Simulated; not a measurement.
# Se4As4Nd4, PBE: a self-consistent calculation at fixed positions

Program: an electronic-structure code (development build), plane waves with its own PAW datasets. The cell matches entry 7222850 of the Crystallography Open Database, at 0.988 times its volume per atom.

## Input

Lengths are in Å, energies in eV and positions fractional. Keys for the starting density, mixing and convergence are left out.

```yaml
crystal:
  lattice:
    - [4.019069, 0.0, 0.0]
    - [0.0, 4.019567, 0.0]
    - [0.0, 0.0, 17.57185]
  atoms:
    - { symbol: Se, position: [0.248, 0.7465, 0.18591] }
    - { symbol: Se, position: [0.252, 0.7535, 0.68591] }
    - { symbol: Se, position: [0.752, 0.2535, 0.81409] }
    - { symbol: Se, position: [0.748, 0.2465, 0.31409] }
    - { symbol: As, position: [0.2362, 0.2638, 0.99997] }
    - { symbol: As, position: [0.2638, 0.2362, 0.49997] }
    - { symbol: As, position: [0.7638, 0.7362, 3.0e-05] }
    - { symbol: As, position: [0.7362, 0.7638, 0.50003] }
    - { symbol: Nd, position: [0.2454, 0.7444, 0.35971] }
    - { symbol: Nd, position: [0.2546, 0.7556, 0.85971] }
    - { symbol: Nd, position: [0.7546, 0.2556, 0.64029] }
    - { symbol: Nd, position: [0.7454, 0.2444, 0.14029] }
kpoints:
  mp_grid: { grid: [5, 5, 1], shift: [0.5, 0.5, 0.5] }
magnetization:
  spin_polarized: false
scf:
  occupations: { method: fermi_dirac }
  lower_state_search: "off"
hamiltonian:
  pseudopotentials: { kind: paw }
  xc: pbe
basis:
  ecutwfc: 420
```

## Result

- Free energy: -70635.9151 eV per cell, -5886.3263 eV per atom (its zero depends on the PAW datasets)
- Energy extrapolated to zero smearing: -70634.7430 eV per cell
- Valence electrons: 180
- k-points at the start of the run: 13
- Spin: not polarised

Electrons near each atom are the smooth valence density's integral over a sphere (radii in Å: Se 1.40, As 1.40, Nd 1.40). The spheres may overlap, only waves up to 11 Å⁻¹ are summed, and the values aren't ionic charges.

| Atom | Electrons |
|---|---|
| Se 1 | 15.10 |
| Se 2 | 15.10 |
| Se 3 | 15.10 |
| Se 4 | 15.10 |
| As 5 | 13.94 |
| As 6 | 13.94 |
| As 7 | 13.94 |
| As 8 | 13.94 |
| Nd 9 | 11.51 |
| Nd 10 | 11.51 |
| Nd 11 | 11.51 |
| Nd 12 | 11.51 |

Long-wave Fourier components of the smooth valence density, as its integral over the cell times exp(-iG·r), in electrons:

| h k l | d, Å | Re | Im |
|---|---|---|---|
| 0 0 2 | 8.786 | 5.04 | 0.00 |
| 0 0 4 | 4.393 | 11.6 | 0.00 |
| 0 1 1 | 3.918 | -3.70 | 0.00 |
| 0 1 -1 | 3.918 | -3.70 | 0.00 |
| 1 0 1 | 3.918 | 3.65 | 0.00 |
| 1 0 -1 | 3.918 | 3.65 | 0.00 |
| 0 1 2 | 3.655 | 3.58 | 0.00 |
| 0 1 -2 | 3.655 | -3.58 | 0.00 |
| 1 0 2 | 3.655 | -3.55 | 0.00 |
| 1 0 -2 | 3.655 | 3.55 | 0.00 |
| 0 1 3 | 3.314 | -3.65 | 0.00 |
| 0 1 -3 | 3.314 | -3.65 | 0.00 |
| 1 0 3 | 3.314 | 3.89 | 0.00 |
| 1 0 -3 | 3.314 | 3.89 | 0.00 |

This state isn't known to be the ground state.
